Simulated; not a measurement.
# NiF6Mg, r2SCAN: a self-consistent calculation at fixed positions

Program: an electronic-structure code (development build), plane waves with its own PAW datasets. The cell is a known structure type with other elements put in, at an estimated volume. It was generated, and needn't be a real material.

## Input

Lengths are in Å, energies in eV and positions fractional. Keys for the starting density, mixing and convergence are left out.

```yaml
crystal:
  lattice:
    - [5.04351653, 0.0, 0.0]
    - [-2.52175827, 4.36781805, 0.0]
    - [0.0, -2.91187538, 4.34013885]
  atoms:
    - { symbol: Ni, position: [0.0, 0.0, 0.0] }
    - { symbol: F, position: [0.245, 0.9, 0.76] }
    - { symbol: F, position: [0.86, 0.105, 0.76] }
    - { symbol: F, position: [0.655, 0.515, 0.76] }
    - { symbol: F, position: [0.755, 0.1, 0.24] }
    - { symbol: F, position: [0.14, 0.895, 0.24] }
    - { symbol: F, position: [0.345, 0.485, 0.24] }
    - { symbol: Mg, position: [0.5, 0.0, 0.5] }
kpoints:
  mp_grid: { grid: [4, 5, 4], shift: [0.0, 0.0, 0.5] }
magnetization:
  spin_polarized: false
scf:
  occupations: { method: fermi_dirac, width: 0.0406 }
  lower_state_search: "off"
hamiltonian:
  pseudopotentials: { kind: paw }
  xc: r2scan
basis:
  ecutwfc: 500
```

## Result

- Free energy: -12632.4826 eV per cell, -1579.0603 eV per atom (its zero depends on the PAW datasets)
- Energy extrapolated to zero smearing: -12632.4826 eV per cell
- Valence electrons: 70
- k-points at the start of the run: 40
- Spin: not polarised

Electrons near each atom are the smooth valence density's integral over a sphere (radii in Å: Ni 1.38, F 0.96, Mg 1.40). The spheres may overlap, only waves up to 11 Å⁻¹ are summed, and the values aren't ionic charges.

| Atom | Electrons |
|---|---|
| Ni 1 | 18.90 |
| F 2 | 6.72 |
| F 3 | 6.72 |
| F 4 | 6.72 |
| F 5 | 6.72 |
| F 6 | 6.72 |
| F 7 | 6.72 |
| Mg 8 | 10.12 |

Long-wave Fourier components of the smooth valence density, as its integral over the cell times exp(-iG·r), in electrons:

| h k l | d, Å | Re | Im |
|---|---|---|---|
| 0 0 1 | 4.340 | 9.41 | 0.00 |
| 0 1 -1 | 4.141 | 8.26 | 0.00 |
| 1 0 0 | 4.141 | 8.26 | 0.00 |
| 1 -1 0 | 4.141 | 8.26 | 0.00 |
| 0 1 0 | 3.627 | 28.9 | 0.00 |
| 1 0 -1 | 3.627 | 28.9 | 0.00 |
| 1 -1 1 | 3.627 | 28.9 | 0.00 |
| 1 -1 -1 | 2.610 | 13.0 | 0.00 |
| 0 1 -2 | 2.610 | 13.0 | 0.00 |
| 1 0 1 | 2.610 | 13.0 | 0.00 |
| 1 1 -1 | 2.522 | 5.74 | 0.00 |
| 1 -2 1 | 2.522 | 5.74 | 0.00 |
| 2 -1 0 | 2.522 | 5.74 | 0.00 |
| 1 -1 2 | 2.237 | 4.76 | 0.00 |

This state isn't known to be the ground state.
